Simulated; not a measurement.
# GaCo2Hf, HSE06: a self-consistent calculation at fixed positions

Program: an electronic-structure code (development build), plane waves with its own PAW datasets. The cell is a known structure type with other elements put in, at an estimated volume. It was generated, and needn't be a real material.

## Input

Lengths are in Å, energies in eV and positions fractional. Keys for the starting density, mixing and convergence are left out.

```yaml
crystal:
  lattice:
    - [0.0, 3.079263, 3.079263]
    - [3.079263, 0.0, 3.079263]
    - [3.079263, 3.079263, 0.0]
  atoms:
    - { symbol: Ga, position: [0.0, 0.0, 0.0] }
    - { symbol: Co, position: [0.25, 0.25, 0.25] }
    - { symbol: Co, position: [0.75, 0.75, 0.75] }
    - { symbol: Hf, position: [0.5, 0.5, 0.5] }
kpoints:
  mp_grid: { grid: [3, 3, 3], shift: [0, 0, 0] }
magnetization:
  spin_polarized: false
scf:
  occupations: { method: fermi_dirac }
hamiltonian:
  pseudopotentials: { kind: paw }
  xc: hse06
basis:
  ecutwfc: 420
```

## Result

The hybrid ran on the mesh above. Its free energy and density were then corrected to a 5×5×5 mesh, by adding the change that a PBE run showed between the two meshes.

- Free energy: -29753.8281 eV per cell, -7438.4570 eV per atom (its zero depends on the PAW datasets)
- Valence electrons: 73
- k-points at the start of the run: 4
- Spin: not polarised

Electrons near each atom are the smooth valence density's integral over a sphere (radii in Å: Ga 1.40, Co 1.39, Hf 1.40). The spheres may overlap, only waves up to 11 Å⁻¹ are summed, and the values aren't ionic charges.

| Atom | Electrons |
|---|---|
| Ga 1 | 12.13 |
| Co 2 | 16.84 |
| Co 3 | 16.84 |
| Hf 4 | 23.96 |

Long-wave Fourier components of the smooth valence density, as its integral over the cell times exp(-iG·r), in electrons:

| h k l | d, Å | Re | Im |
|---|---|---|---|
| 0 1 0 | 3.556 | -9.27 | 0.00 |
| 1 0 0 | 3.556 | -9.27 | 0.00 |
| 0 0 1 | 3.556 | -9.27 | 0.00 |
| 1 1 1 | 3.556 | -9.27 | 0.00 |
| 0 1 1 | 3.079 | 1.16 | 0.00 |
| 1 0 1 | 3.079 | 1.16 | 0.00 |
| 1 1 0 | 3.079 | 1.16 | 0.00 |
| 0 1 -1 | 2.177 | 41.2 | 0.00 |
| 1 0 -1 | 2.177 | 41.2 | 0.00 |
| 1 -1 0 | 2.177 | 41.2 | 0.00 |
| 1 2 1 | 2.177 | 41.2 | 0.00 |
| 2 1 1 | 2.177 | 41.2 | 0.00 |
| 1 1 2 | 2.177 | 41.2 | 0.00 |
| 0 1 2 | 1.857 | -4.51 | 0.00 |

This state isn't known to be the ground state.
